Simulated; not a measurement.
# Ge2LuRh2, PBE: a self-consistent calculation at fixed positions

Program: an electronic-structure code (development build), plane waves with its own PAW datasets. The cell is a known structure type with other elements put in, at an estimated volume. It was generated, and needn't be a real material.

## Input

Lengths are in Å, energies in eV and positions fractional. Keys for the starting density, mixing and convergence are left out.

```yaml
crystal:
  lattice:
    - [0.0, 4.078016, 0.0]
    - [4.078016, 0.0, 0.0]
    - [2.039008, 2.039008, -5.004607]
  atoms:
    - { symbol: Ge, position: [0.362, 0.362, 0.276] }
    - { symbol: Ge, position: [0.638, 0.638, 0.724] }
    - { symbol: Lu, position: [0.0, 0.0, 0.0] }
    - { symbol: Rh, position: [0.75, 0.25, 0.5] }
    - { symbol: Rh, position: [0.25, 0.75, 0.5] }
kpoints:
  mp_grid: { grid: [5, 5, 4], shift: [0.5, 0.5, 0.5] }
magnetization:
  spin_polarized: false
scf:
  occupations: { method: fermi_dirac }
  lower_state_search: "off"
hamiltonian:
  pseudopotentials: { kind: paw }
  xc: pbe
basis:
  ecutwfc: 420
```

## Result

- Free energy: -36131.4030 eV per cell, -7226.2806 eV per atom (its zero depends on the PAW datasets)
- Energy extrapolated to zero smearing: -36131.3554 eV per cell
- Valence electrons: 87
- k-points at the start of the run: 30
- Spin: not polarised

Electrons near each atom are the smooth valence density's integral over a sphere (radii in Å: Ge 1.40, Lu 1.40, Rh 1.40). The spheres may overlap, only waves up to 11 Å⁻¹ are summed, and the values aren't ionic charges.

| Atom | Electrons |
|---|---|
| Ge 1 | 13.73 |
| Ge 2 | 13.73 |
| Lu 3 | 22.83 |
| Rh 4 | 16.74 |
| Rh 5 | 16.74 |

Long-wave Fourier components of the smooth valence density, as the integral over the cell of the density times exp(-iG·r), in electrons:

| h k l | d, Å | Re | Im |
|---|---|---|---|
| 0 0 1 | 5.005 | -11.1 | 0.00 |
| 0 1 0 | 3.777 | 5.19 | 0.00 |
| 0 1 1 | 3.777 | 5.19 | 0.00 |
| 1 0 0 | 3.777 | 5.19 | 0.00 |
| 1 0 1 | 3.777 | 5.19 | 0.00 |
| 1 1 1 | 2.884 | 14.8 | 0.00 |
| 1 -1 0 | 2.884 | 14.8 | 0.00 |
| 0 1 2 | 2.582 | 30.7 | 0.00 |
| 0 1 -1 | 2.582 | 30.7 | 0.00 |
| 1 0 2 | 2.582 | 30.7 | 0.00 |
| 1 0 -1 | 2.582 | 30.7 | 0.00 |
| 0 0 2 | 2.502 | 16.6 | 0.00 |
| 1 1 0 | 2.498 | 30.3 | 0.00 |
| 1 1 2 | 2.498 | 30.3 | 0.00 |

This state isn't known to be the ground state.
